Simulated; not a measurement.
# Sn2Ti2Pt2, PBE: a self-consistent calculation at fixed positions

Program: an electronic-structure code (development build), plane waves with its own PAW datasets. The cell is a crystal's, with a point defect. It was generated, and needn't be a real material.

## Input

Lengths are in Å, energies in eV and positions fractional. Keys for the starting density, mixing and convergence are left out.

```yaml
crystal:
  lattice:
    - [-3.143263, -0.000141, 3.154847]
    - [3.140248, 0.016667, 3.151832]
    - [0.016809, 6.305261, 0.016526]
  atoms:
    - { symbol: Sn, position: [0.991078, 0.993428, 0.488509] }
    - { symbol: Sn, position: [0.436756, 0.490732, 0.992821] }
    - { symbol: Ti, position: [0.959876, 0.998368, 0.980124], spin: 1, spin_axis: [1.0, 0.0, 0.0] }
    - { symbol: Pt, position: [0.513233, 0.54959, 0.47155] }
    - { symbol: Ti, position: [0.968185, 0.489717, 0.216076], spin: 1, spin_axis: [-0.5, 0.86602, 0.0] }
    - { symbol: Pt, position: [0.541757, 0.046088, 0.755367] }
kpoints:
  mp_grid: { grid: [4, 4, 3], shift: [0.0, 0.0, 0.0] }
magnetization:
  noncollinear: true
  spin_orbit: false
scf:
  occupations: { method: cold, width: 0.0137 }
hamiltonian:
  pseudopotentials: { kind: paw }
  xc: pbe
basis:
  ecutwfc: 420
```

## Result

- Free energy: -42094.2050 eV per cell, -7015.7008 eV per atom (its zero depends on the PAW datasets)
- Energy extrapolated to zero smearing: -42094.2050 eV per cell
- Valence electrons: 88
- k-points at the start of the run: 26
- Spin: spinor wavefunctions
- Total spin moment of the cell: about (1.3, 1.1, 0.0) μB

Electrons near each atom are the smooth valence density's integral over a sphere (radii in Å: Sn 1.40, Ti 1.40, Pt 1.40). The spheres may overlap, only waves up to 11 Å⁻¹ are summed, and the values aren't ionic charges. The spin moments are the program's own, under a smooth weight round each atom that overlaps its neighbours', so an atom can show some of a neighbour's spin and they needn't add up to the total.

| Atom | Electrons | Spin moment (x, y, z), μB |
|---|---|---|
| Sn 1 | 12.32 | -0.01, -0.01, 0.00 |
| Sn 2 | 12.50 | 0.00, 0.00, 0.00 |
| Ti 3 | 11.00 | 0.54, 0.45, 0.00 |
| Pt 4 | 16.85 | 0.01, 0.01, 0.00 |
| Ti 5 | 11.15 | 0.42, 0.35, 0.00 |
| Pt 6 | 17.20 | 0.01, 0.01, 0.00 |

Long-wave Fourier components of the smooth valence density, as the integral over the cell of the density times exp(-iG·r), in electrons:

| h k l | d, Å | Re | Im |
|---|---|---|---|
| 0 0 1 | 6.305 | -2.47 | 3.76 |
| 1 0 0 | 4.453 | -8.86 | 5.53 |
| 0 1 0 | 4.449 | 0.02 | -0.41 |
| 0 1 1 | 3.648 | 3.74 | 17.4 |
| 1 0 -1 | 3.638 | 5.25 | 15.3 |
| 1 0 1 | 3.637 | 2.05 | -20.7 |
| 0 1 -1 | 3.622 | -3.91 | -27.1 |
| 1 1 0 | 3.153 | 16.8 | 6.12 |
| 0 0 2 | 3.153 | 16.5 | 5.55 |
| 1 -1 0 | 3.142 | 15.9 | 6.01 |
| 1 1 1 | 2.826 | -13.4 | 4.87 |
| 1 -1 -1 | 2.818 | -4.84 | 6.33 |
| 1 1 -1 | 2.814 | 3.05 | 11.4 |
| 1 -1 1 | 2.806 | -5.93 | -3.04 |

This state isn't known to be the ground state.
